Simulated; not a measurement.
# Se4Ru6, PBE +U: a self-consistent calculation at fixed positions

Program: an electronic-structure code (development build), plane waves with its own PAW datasets. The cell is a known structure type with other elements put in, at an estimated volume. It was generated, and needn't be a real material.

## Input

Lengths are in Å, energies in eV and positions fractional. Keys for the starting density, mixing and convergence are left out.

```yaml
crystal:
  lattice:
    - [0.0, 3.62613705, 5.03500362]
    - [-3.14032394, -1.81306953, 5.03500362]
    - [3.14032394, -1.81306953, 5.03500362]
  atoms:
    - { symbol: Se, position: [0.370005, 0.370005, 0.370005] }
    - { symbol: Se, position: [0.870005, 0.870005, 0.870005] }
    - { symbol: Se, position: [0.129995, 0.129995, 0.129995] }
    - { symbol: Se, position: [0.629995, 0.629995, 0.629995] }
    - { symbol: Ru, position: [0.0, 0.2469, 0.7531] }
    - { symbol: Ru, position: [0.5, 0.7469, 0.2531] }
    - { symbol: Ru, position: [0.2531, 0.5, 0.7469] }
    - { symbol: Ru, position: [0.7531, 0.0, 0.2469] }
    - { symbol: Ru, position: [0.2469, 0.7531, 0.0] }
    - { symbol: Ru, position: [0.7469, 0.2531, 0.5] }
kpoints:
  mp_grid: { grid: [4, 4, 4], shift: [0.0, 0.0, 0.0] }
magnetization:
  spin_polarized: true
scf:
  occupations: { method: fermi_dirac }
hamiltonian:
  pseudopotentials: { kind: paw }
  xc: pbe
  hubbard:
    projectors: all-electron-atomic
    sites: [{ species: Ru, l: d, u_eff: 1.3 }]
total_charge: 1
basis:
  ecutwfc: 420
```

## Result

- Free energy: -57155.3080 eV per cell, -5715.5308 eV per atom (its zero depends on the PAW datasets)
- Energy extrapolated to zero smearing: -57155.1180 eV per cell
- Valence electrons: 159
- k-points at the start of the run: 13
- Spin: collinear, with every site's spin moment under 0.01 μB

Electrons near each atom are the smooth valence density's integral over a sphere (radii in Å: Se 1.40, Ru 1.40). The spheres may overlap, only waves up to 11 Å⁻¹ are summed, and the values aren't ionic charges.

| Atom | Electrons |
|---|---|
| Se 1 | 15.36 |
| Se 2 | 15.36 |
| Se 3 | 15.36 |
| Se 4 | 15.36 |
| Ru 5 | 15.29 |
| Ru 6 | 15.29 |
| Ru 7 | 15.29 |
| Ru 8 | 15.29 |
| Ru 9 | 15.29 |
| Ru 10 | 15.29 |

Long-wave Fourier components of the smooth valence density, as its integral over the cell times exp(-iG·r), in electrons:

| h k l | d, Å | Re | Im |
|---|---|---|---|
| 1 0 1 | 4.414 | 22.6 | 0.00 |
| 1 1 0 | 4.414 | 22.6 | 0.00 |
| 0 1 1 | 4.414 | 22.6 | 0.00 |
| 0 1 -1 | 3.140 | 25.0 | 39.2 |
| 1 -1 0 | 3.140 | 25.0 | 39.2 |
| 1 0 -1 | 3.140 | 25.0 | -39.2 |
| 2 1 1 | 3.102 | -23.0 | 0.00 |
| 1 2 1 | 3.102 | -23.0 | 0.00 |
| 1 1 2 | 3.102 | -23.0 | 0.00 |
| 2 0 0 | 2.559 | -18.7 | 0.00 |
| 0 0 2 | 2.559 | -18.7 | 0.00 |
| 0 2 0 | 2.559 | -18.7 | 0.00 |
| 2 2 2 | 2.518 | 55.4 | 0.00 |
| 2 0 2 | 2.207 | -47.5 | 0.00 |

This state isn't known to be the ground state.
